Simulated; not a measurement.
# O4S2Sc4, a composed functional: a self-consistent calculation at fixed positions

Program: an electronic-structure code (development build), plane waves with its own PAW datasets. The cell is strained, with displaced atoms. It was generated, and needn't be a real material.

## Input

Lengths are in Å, energies in eV and positions fractional. Keys for the starting density, mixing and convergence are left out.

```yaml
crystal:
  lattice:
    - [1.735562, 3.078228, 0.030531]
    - [-1.783395, 3.105844, 0.00191]
    - [0.101804, 0.066622, 12.798917]
  atoms:
    - { symbol: O, position: [0.376561, 0.306735, 0.068544] }
    - { symbol: O, position: [0.659311, 0.665166, 0.5737] }
    - { symbol: O, position: [0.319837, 0.351302, 0.437421] }
    - { symbol: O, position: [0.71329, 0.632203, 0.930723] }
    - { symbol: S, position: [0.019946, 0.013562, 0.255755] }
    - { symbol: S, position: [0.022615, 0.966178, 0.746934] }
    - { symbol: Sc, position: [0.349089, 0.345125, 0.894749] }
    - { symbol: Sc, position: [0.701388, 0.627568, 0.390567] }
    - { symbol: Sc, position: [0.31015, 0.354295, 0.609788] }
    - { symbol: Sc, position: [0.66342, 0.665213, 0.111497] }
kpoints:
  mp_grid: { grid: [6, 6, 2], shift: [0.5, 0.0, 0.5] }
magnetization:
  spin_polarized: false
scf:
  occupations: { method: gaussian, width: 0.0742 }
  lower_state_search: "off"
hamiltonian:
  pseudopotentials: { kind: paw }
  xc: { exchange: r2scan, correlation: pbesol }
basis:
  ecutwfc: 500
```

## Result

- Free energy: -12696.3651 eV per cell, -1269.6365 eV per atom (its zero depends on the PAW datasets)
- Energy extrapolated to zero smearing: -12696.3651 eV per cell
- Valence electrons: 80
- k-points at the start of the run: 36
- Spin: not polarised

Electrons near each atom are the smooth valence density's integral over a sphere (radii in Å: O 0.95, S 1.32, Sc 1.40). The spheres may overlap, only waves up to 11 Å⁻¹ are summed, and the values aren't ionic charges.

| Atom | Electrons |
|---|---|
| O 1 | 5.79 |
| O 2 | 5.79 |
| O 3 | 5.79 |
| O 4 | 5.80 |
| S 5 | 5.54 |
| S 6 | 5.52 |
| Sc 7 | 9.78 |
| Sc 8 | 9.75 |
| Sc 9 | 9.80 |
| Sc 10 | 9.67 |

Long-wave Fourier components of the smooth valence density, as the integral over the cell of the density times exp(-iG·r), in electrons:

| h k l | d, Å | Re | Im |
|---|---|---|---|
| 0 0 1 | 12.797 | -0.26 | 0.15 |
| 0 0 2 | 6.399 | 12.0 | -0.48 |
| 0 0 3 | 4.266 | 0.89 | 0.72 |
| 0 0 4 | 3.199 | -21.0 | 0.96 |
| 1 1 0 | 3.092 | -14.9 | 0.21 |
| 0 1 0 | 3.079 | -19.6 | -0.58 |
| 1 0 0 | 3.038 | -14.6 | 0.67 |
| 1 1 1 | 3.013 | -7.65 | 0.97 |
| 0 1 -1 | 2.999 | -4.11 | -0.15 |
| 1 1 -1 | 2.998 | 8.60 | 0.77 |
| 0 1 1 | 2.987 | 6.71 | -1.07 |
| 1 0 1 | 2.968 | 5.29 | 1.66 |
| 1 0 -1 | 2.943 | -9.55 | 1.37 |
| 1 1 2 | 2.795 | -12.7 | 2.07 |

This state isn't known to be the ground state.
